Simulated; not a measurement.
# K4OBr2, LC-ωPBE: a self-consistent calculation at fixed positions

Program: an electronic-structure code (development build), plane waves with its own PAW datasets. The cell matches entry 9007797 of the Crystallography Open Database, at 1.044 times its volume per atom.

## Input

Lengths are in Å, energies in eV and positions fractional. Keys for the starting density, mixing and convergence are left out.

```yaml
crystal:
  lattice:
    - [0.0, 5.219693, 0.0]
    - [5.219693, 0.0, 0.0]
    - [2.609846, 2.609846, -8.383466]
  atoms:
    - { symbol: K, position: [0.5, 0.0, 0.0] }
    - { symbol: K, position: [0.0, 0.5, 0.0] }
    - { symbol: K, position: [0.1553, 0.1553, 0.6894] }
    - { symbol: K, position: [0.8447, 0.8447, 0.3106] }
    - { symbol: O, position: [0.0, 0.0, 0.0] }
    - { symbol: Br, position: [0.3539, 0.3539, 0.2922] }
    - { symbol: Br, position: [0.6461, 0.6461, 0.7078] }
kpoints:
  mp_grid: { grid: [2, 2, 1], shift: [0, 0, 0] }
magnetization:
  spin_polarized: false
scf:
  occupations: { method: fermi_dirac, width: 0.0117 }
hamiltonian:
  pseudopotentials: { kind: paw }
  xc: lc_wpbe
basis:
  ecutwfc: 420
```

## Result

The hybrid ran on the mesh above. Its free energy and density were then corrected to a 4×4×2 mesh, by adding the change that a PBE run showed between the two meshes.

- Free energy: -12303.6878 eV per cell, -1757.6697 eV per atom (its zero depends on the PAW datasets)
- Valence electrons: 56
- k-points at the start of the run: 3
- Spin: not polarised

Electrons near each atom are the smooth valence density's integral over a sphere (radii in Å: K 1.40, O 0.95, Br 1.40). The spheres may overlap, only waves up to 11 Å⁻¹ are summed, and the values aren't ionic charges.

| Atom | Electrons |
|---|---|
| K 1 | 7.87 |
| K 2 | 7.87 |
| K 3 | 7.82 |
| K 4 | 7.82 |
| O 5 | 5.60 |
| Br 6 | 6.11 |
| Br 7 | 6.11 |

Long-wave Fourier components of the smooth valence density, as its integral over the cell times exp(-iG·r), in electrons:

| h k l | d, Å | Re | Im |
|---|---|---|---|
| 0 0 1 | 8.383 | 13.1 | 0.00 |
| 0 1 0 | 4.984 | 7.33 | 0.00 |
| 0 1 1 | 4.984 | 7.33 | 0.00 |
| 1 0 0 | 4.984 | 7.33 | 0.00 |
| 1 0 1 | 4.984 | 7.33 | 0.00 |
| 0 0 2 | 4.192 | 1.38 | 0.00 |
| 0 1 2 | 3.815 | 1.42 | 0.00 |
| 0 1 -1 | 3.815 | 1.42 | 0.00 |
| 1 0 2 | 3.815 | 1.42 | 0.00 |
| 1 0 -1 | 3.815 | 1.42 | 0.00 |
| 1 -1 0 | 3.691 | 13.4 | 0.00 |
| 1 1 1 | 3.691 | 13.4 | 0.00 |
| 1 -1 1 | 3.378 | -12.2 | 0.00 |
| 1 -1 -1 | 3.378 | -12.2 | 0.00 |

This state isn't known to be the ground state.
